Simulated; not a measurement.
# B6K2H6, a composed functional: a self-consistent calculation at fixed positions

Program: an electronic-structure code (development build), plane waves with its own PAW datasets. The cell is strained, with displaced atoms. It was generated, and needn't be a real material.

## Input

Lengths are in Å, energies in eV and positions fractional. Keys for the starting density, mixing and convergence are left out.

```yaml
crystal:
  lattice:
    - [-0.001236, 4.552002, 4.515433]
    - [4.502845, 0.01316, 4.501037]
    - [4.524946, 4.559708, -0.008941]
  atoms:
    - { symbol: B, position: [0.868806, 0.129549, 0.126076] }
    - { symbol: B, position: [0.139044, 0.862805, 0.144879] }
    - { symbol: B, position: [0.14443, 0.859721, 0.856856] }
    - { symbol: B, position: [0.845751, 0.15344, 0.862962] }
    - { symbol: B, position: [0.149203, 0.141196, 0.843361] }
    - { symbol: B, position: [0.858808, 0.849232, 0.147416] }
    - { symbol: K, position: [0.246962, 0.246677, 0.255639] }
    - { symbol: K, position: [0.740346, 0.761528, 0.74497] }
    - { symbol: H, position: [0.750199, 0.240656, 0.265063] }
    - { symbol: H, position: [0.257371, 0.738543, 0.257474] }
    - { symbol: H, position: [0.244777, 0.736313, 0.748358] }
    - { symbol: H, position: [0.723358, 0.253842, 0.744169] }
    - { symbol: H, position: [0.239692, 0.275591, 0.747993] }
    - { symbol: H, position: [0.751664, 0.745938, 0.240392] }
kpoints:
  mp_grid: { grid: [4, 4, 4], shift: [0.0, 0.0, 0.5] }
magnetization:
  spin_polarized: false
scf:
  occupations: { method: fermi_dirac }
  lower_state_search: "off"
hamiltonian:
  pseudopotentials: { kind: paw }
  xc:
    exchange: { pbe: { weight: 1.0, kappa: 0.627, mu: 0.1571 } }
    correlation: lyp
total_charge: -1
basis:
  ecutwfc: 420
```

## Result

- Free energy: -4050.9809 eV per cell, -289.3558 eV per atom (its zero depends on the PAW datasets)
- Energy extrapolated to zero smearing: -4050.9049 eV per cell
- Valence electrons: 43
- k-points at the start of the run: 32
- Spin: not polarised

Electrons near each atom are the smooth valence density's integral over a sphere (radii in Å: B 1.15, K 1.40, H 0.66). The spheres may overlap, only waves up to 11 Å⁻¹ are summed, and the values aren't ionic charges.

| Atom | Electrons |
|---|---|
| B 1 | 3.69 |
| B 2 | 3.56 |
| B 3 | 3.51 |
| B 4 | 3.47 |
| B 5 | 3.57 |
| B 6 | 3.64 |
| K 7 | 7.85 |
| K 8 | 7.86 |
| H 9 | 0.84 |
| H 10 | 0.90 |
| H 11 | 0.91 |
| H 12 | 0.85 |
| H 13 | 0.93 |
| H 14 | 1.01 |

Long-wave Fourier components of the smooth valence density, as its integral over the cell times exp(-iG·r), in electrons:

| h k l | d, Å | Re | Im |
|---|---|---|---|
| 0 0 1 | 5.240 | 8.34 | 0.17 |
| 1 0 0 | 5.229 | 8.50 | -0.07 |
| 1 1 1 | 5.226 | 9.00 | 0.17 |
| 0 1 0 | 5.206 | 9.36 | 0.05 |
| 1 0 1 | 4.549 | -3.79 | -0.50 |
| 0 1 1 | 4.514 | -3.40 | 0.18 |
| 1 1 0 | 4.513 | -3.96 | 0.13 |
| 1 1 2 | 3.212 | 11.3 | 0.24 |
| 2 1 1 | 3.206 | 10.8 | 0.41 |
| 0 1 -1 | 3.202 | 10.5 | 0.00 |
| 1 0 -1 | 3.200 | 10.7 | 0.85 |
| 1 -1 0 | 3.197 | 10.9 | 0.62 |
| 1 2 1 | 3.183 | 11.1 | -0.41 |
| 1 0 2 | 2.743 | 1.57 | 0.19 |

This state isn't known to be the ground state.
